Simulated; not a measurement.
# TaV3, PBE with spin-orbit coupling: a self-consistent calculation at fixed positions

Program: an electronic-structure code (development build), plane waves with its own PAW datasets. The cell is a known structure type with other elements put in, at an estimated volume. It was generated, and needn't be a real material.

## Input

Lengths are in Å, energies in eV and positions fractional. Keys for the starting density, mixing and convergence are left out.

```yaml
crystal:
  lattice:
    - [0.0, 3.650611, 0.0]
    - [3.650611, 0.0, 0.0]
    - [1.825306, 1.825306, -4.05823]
  atoms:
    - { symbol: Ta, position: [0.5, 0.5, 0.0] }
    - { symbol: V, position: [0.0, 0.0, 0.0] }
    - { symbol: V, position: [0.75, 0.25, 0.5] }
    - { symbol: V, position: [0.25, 0.75, 0.5] }
kpoints:
  mp_grid: { grid: [5, 5, 5], shift: [0.0, 0.0, 0.5] }
magnetization:
  noncollinear: true
  spin_orbit: true
scf:
  occupations: { method: fermi_dirac, width: 0.1194 }
hamiltonian:
  pseudopotentials: { kind: paw_fr }
  xc: pbe
basis:
  ecutwfc: 420
```

## Result

- Free energy: -18691.1669 eV per cell, -4672.7917 eV per atom (its zero depends on the PAW datasets)
- Energy extrapolated to zero smearing: -18691.0245 eV per cell
- Valence electrons: 52
- k-points at the start of the run: 18
- Spin: spinor wavefunctions, with every site's spin moment under 0.01 μB

Electrons near each atom are the smooth valence density's integral over a sphere (radii in Å: Ta 1.40, V 1.40). The spheres may overlap, only waves up to 11 Å⁻¹ are summed, and the values aren't ionic charges.

| Atom | Electrons |
|---|---|
| Ta 1 | 11.71 |
| V 2 | 12.76 |
| V 3 | 12.67 |
| V 4 | 12.67 |

Long-wave Fourier components of the smooth valence density, as its integral over the cell times exp(-iG·r), in electrons:

| h k l | d, Å | Re | Im |
|---|---|---|---|
| 0 0 1 | 4.058 | -1.22 | 0.00 |
| 0 1 1 | 3.329 | 1.59 | 0.00 |
| 1 0 1 | 3.329 | 1.59 | 0.00 |
| 0 1 0 | 3.329 | 1.59 | 0.00 |
| 1 0 0 | 3.329 | 1.59 | 0.00 |
| 1 1 1 | 2.581 | -1.98 | 0.00 |
| 1 -1 0 | 2.581 | -1.98 | 0.00 |
| 1 1 2 | 2.178 | 22.8 | 0.00 |
| 1 -1 1 | 2.178 | 22.8 | 0.00 |
| 1 -1 -1 | 2.178 | 22.8 | 0.00 |
| 1 1 0 | 2.178 | 22.8 | 0.00 |
| 0 1 2 | 2.174 | 2.18 | 0.00 |
| 0 1 -1 | 2.174 | 2.18 | 0.00 |
| 1 0 2 | 2.174 | 2.18 | 0.00 |

This state isn't known to be the ground state.
